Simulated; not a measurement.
# Ir4SiGa3, a composed functional: a self-consistent calculation at fixed positions

Program: an electronic-structure code (development build), plane waves with its own PAW datasets. The cell is a crystal's, with a point defect. It was generated, and needn't be a real material.

## Input

Lengths are in Å, energies in eV and positions fractional. Keys for the starting density, mixing and convergence are left out.

```yaml
crystal:
  lattice:
    - [2.790439, 0.135406, -2.865586]
    - [0.118009, 5.929566, -0.152803]
    - [2.86107, -0.017397, 2.936217]
  atoms:
    - { symbol: Ir, position: [0.899744, 0.246991, 0.519626] }
    - { symbol: Ir, position: [0.965349, 0.757714, 0.440553] }
    - { symbol: Ir, position: [0.389355, 0.251089, 0.08529] }
    - { symbol: Ir, position: [0.556244, 0.76051, 0.964256] }
    - { symbol: Si, position: [0.998889, 0.963226, 0.99611] }
    - { symbol: Ga, position: [0.013756, 0.569407, 0.00049] }
    - { symbol: Ga, position: [0.509077, 0.96102, 0.512665] }
    - { symbol: Ga, position: [0.463051, 0.493971, 0.449927] }
kpoints:
  mp_grid: { grid: [5, 3, 5], shift: [0.0, 0.0, 0.0] }
magnetization:
  spin_polarized: false
scf:
  occupations: { method: gaussian, width: 0.0878 }
  lower_state_search: "off"
hamiltonian:
  pseudopotentials: { kind: paw }
  xc: { exchange: { rpw86: 0.83, b88: 0.17 }, correlation: pbe }
basis:
  ecutwfc: 420
```

## Result

- Free energy: -60089.6072 eV per cell, -7511.2009 eV per atom (its zero depends on the PAW datasets)
- Energy extrapolated to zero smearing: -60089.6038 eV per cell
- Valence electrons: 111
- k-points at the start of the run: 38
- Spin: not polarised

Electrons near each atom are the smooth valence density's integral over a sphere (radii in Å: Ir 1.40, Si 1.40, Ga 1.40). The spheres may overlap, only waves up to 11 Å⁻¹ are summed, and the values aren't ionic charges.

| Atom | Electrons |
|---|---|
| Ir 1 | 16.36 |
| Ir 2 | 17.18 |
| Ir 3 | 16.58 |
| Ir 4 | 17.14 |
| Si 5 | 4.74 |
| Ga 6 | 13.97 |
| Ga 7 | 13.60 |
| Ga 8 | 13.55 |

Long-wave Fourier components of the smooth valence density, as its integral over the cell times exp(-iG·r), in electrons:

| h k l | d, Å | Re | Im |
|---|---|---|---|
| 0 1 0 | 5.920 | -6.21 | 7.83 |
| 0 0 1 | 4.098 | -9.00 | -9.16 |
| 1 0 0 | 3.992 | -7.18 | 3.76 |
| 1 1 0 | 3.416 | -14.0 | 6.57 |
| 0 1 -1 | 3.381 | -4.56 | 0.58 |
| 0 1 1 | 3.358 | -10.6 | 8.21 |
| 1 -1 0 | 3.213 | -0.67 | 1.60 |
| 0 2 0 | 2.960 | -15.6 | 0.62 |
| 1 0 -1 | 2.897 | -0.05 | -10.2 |
| 1 0 1 | 2.823 | -8.77 | -7.57 |
| 1 1 -1 | 2.658 | -28.6 | 0.55 |
| 1 1 1 | 2.591 | -8.01 | 0.66 |
| 1 -1 -1 | 2.550 | 11.3 | 2.92 |
| 1 -1 1 | 2.508 | -5.90 | -10.4 |

This state isn't known to be the ground state.
